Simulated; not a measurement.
# Cl2Au2Bi2, r2SCAN: a self-consistent calculation at fixed positions

Program: an electronic-structure code (development build), plane waves with its own PAW datasets. The cell is a known structure type with other elements put in, at an estimated volume. It was generated, and needn't be a real material.

## Input

Lengths are in Å, energies in eV and positions fractional. Keys for the starting density, mixing and convergence are left out.

```yaml
crystal:
  lattice:
    - [4.383282, 0.0, 0.0]
    - [0.0, 4.383282, 0.0]
    - [0.0, 0.0, 7.429663]
  atoms:
    - { symbol: Cl, position: [0.0, 0.5, 0.635] }
    - { symbol: Cl, position: [0.5, 0.0, 0.365] }
    - { symbol: Au, position: [0.0, 0.0, 0.0] }
    - { symbol: Au, position: [0.5, 0.5, 0.0] }
    - { symbol: Bi, position: [0.0, 0.5, 0.18] }
    - { symbol: Bi, position: [0.5, 0.0, 0.82] }
kpoints:
  mp_grid: { grid: [4, 4, 3], shift: [0.5, 0.5, 0.0] }
magnetization:
  spin_polarized: false
scf:
  occupations: { method: fermi_dirac }
  lower_state_search: "off"
hamiltonian:
  pseudopotentials: { kind: paw }
  xc: r2scan
basis:
  ecutwfc: 500
```

## Result

- Free energy: -53315.1484 eV per cell, -8885.8581 eV per atom (its zero depends on the PAW datasets)
- Energy extrapolated to zero smearing: -53315.1036 eV per cell
- Valence electrons: 82
- k-points at the start of the run: 6
- Spin: not polarised

Electrons near each atom are the smooth valence density's integral over a sphere (radii in Å: Cl 1.28, Au 1.40, Bi 1.40). The spheres may overlap, only waves up to 11 Å⁻¹ are summed, and the values aren't ionic charges.

| Atom | Electrons |
|---|---|
| Cl 1 | 6.15 |
| Cl 2 | 6.15 |
| Au 3 | 18.27 |
| Au 4 | 18.27 |
| Bi 5 | 13.03 |
| Bi 6 | 13.03 |

Long-wave Fourier components of the smooth valence density, as its integral over the cell times exp(-iG·r), in electrons:

| h k l | d, Å | Re | Im |
|---|---|---|---|
| 0 0 1 | 7.430 | 37.5 | 0.00 |
| 0 1 1 | 3.775 | 0.00 | 10.5 |
| 0 1 -1 | 3.775 | 0.00 | -10.5 |
| 1 0 1 | 3.775 | 0.00 | -10.5 |
| 1 0 -1 | 3.775 | 0.00 | 10.5 |
| 0 0 2 | 3.715 | 14.3 | 0.00 |
| 1 1 0 | 3.099 | 0.44 | 0.00 |
| 1 -1 0 | 3.099 | 0.44 | 0.00 |
| 1 1 1 | 2.861 | 20.4 | 0.00 |
| 1 1 -1 | 2.861 | 20.4 | 0.00 |
| 1 -1 1 | 2.861 | 20.4 | 0.00 |
| 1 -1 -1 | 2.861 | 20.4 | 0.00 |
| 0 1 2 | 2.834 | 0.00 | 17.8 |
| 0 1 -2 | 2.834 | 0.00 | -17.8 |

This state isn't known to be the ground state.
